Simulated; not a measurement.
# F9Sc3, PBEsol: a self-consistent calculation at fixed positions

Program: an electronic-structure code (development build), plane waves with its own PAW datasets. The cell matches entry 7230297 of the Crystallography Open Database, at 1.031 times its volume per atom.

## Input

Lengths are in Å, energies in eV and positions fractional. Keys for the starting density, mixing and convergence are left out.

```yaml
crystal:
  lattice:
    - [3.948273, 6.838608, 0.0]
    - [-3.948273, 6.838608, 0.0]
    - [0.0, 0.0, 4.052643]
  atoms:
    - { symbol: F, position: [0.21274, 0.21276, 0.0] }
    - { symbol: F, position: [0.78724, 0.4255, 0.0] }
    - { symbol: F, position: [0.5745, 0.21274, 0.0] }
    - { symbol: F, position: [0.78726, 0.78724, 0.0] }
    - { symbol: F, position: [0.21276, 0.5745, 0.0] }
    - { symbol: F, position: [0.4255, 0.78726, 0.0] }
    - { symbol: F, position: [0.5, 0.5, 0.5] }
    - { symbol: F, position: [0.5, 0.0, 0.5] }
    - { symbol: F, position: [0.0, 0.5, 0.5] }
    - { symbol: Sc, position: [0.5, 0.5, 0.0] }
    - { symbol: Sc, position: [0.5, 0.0, 0.0] }
    - { symbol: Sc, position: [0.0, 0.5, 0.0] }
kpoints:
  mp_grid: { grid: [3, 3, 5], shift: [0.0, 0.0, 0.5] }
magnetization:
  spin_polarized: false
scf:
  occupations: { method: fermi_dirac, width: 0.1068 }
  lower_state_search: "off"
hamiltonian:
  pseudopotentials: { kind: paw }
  xc: pbesol
basis:
  ecutwfc: 420
```

## Result

- Free energy: -13560.4285 eV per cell, -1130.0357 eV per atom (its zero depends on the PAW datasets)
- Energy extrapolated to zero smearing: -13560.4285 eV per cell
- Valence electrons: 96
- k-points at the start of the run: 9
- Spin: not polarised

Electrons near each atom are the smooth valence density's integral over a sphere (radii in Å: F 0.96, Sc 1.40). The spheres may overlap, only waves up to 11 Å⁻¹ are summed, and the values aren't ionic charges.

| Atom | Electrons |
|---|---|
| F 1 | 6.72 |
| F 2 | 6.72 |
| F 3 | 6.72 |
| F 4 | 6.72 |
| F 5 | 6.72 |
| F 6 | 6.72 |
| F 7 | 6.73 |
| F 8 | 6.73 |
| F 9 | 6.73 |
| Sc 10 | 10.03 |
| Sc 11 | 10.03 |
| Sc 12 | 10.03 |

Long-wave Fourier components of the smooth valence density, as its integral over the cell times exp(-iG·r), in electrons:

| h k l | d, Å | Re | Im |
|---|---|---|---|
| 0 1 0 | 6.839 | -21.8 | 0.00 |
| 1 0 0 | 6.839 | -21.8 | 0.00 |
| 1 1 0 | 6.839 | -21.8 | 0.00 |
| 0 0 1 | 4.053 | 41.2 | 0.00 |
| 1 2 0 | 3.948 | -17.1 | 0.00 |
| 1 -1 0 | 3.948 | -17.1 | 0.00 |
| 2 1 0 | 3.948 | -17.1 | 0.00 |
| 0 1 1 | 3.486 | -6.07 | 0.00 |
| 0 1 -1 | 3.486 | -6.07 | 0.00 |
| 1 0 1 | 3.486 | -6.07 | 0.00 |
| 1 0 -1 | 3.486 | -6.07 | 0.00 |
| 1 1 1 | 3.486 | -6.07 | 0.00 |
| 1 1 -1 | 3.486 | -6.07 | 0.00 |
| 0 2 0 | 3.419 | 24.1 | 0.00 |

This state isn't known to be the ground state.
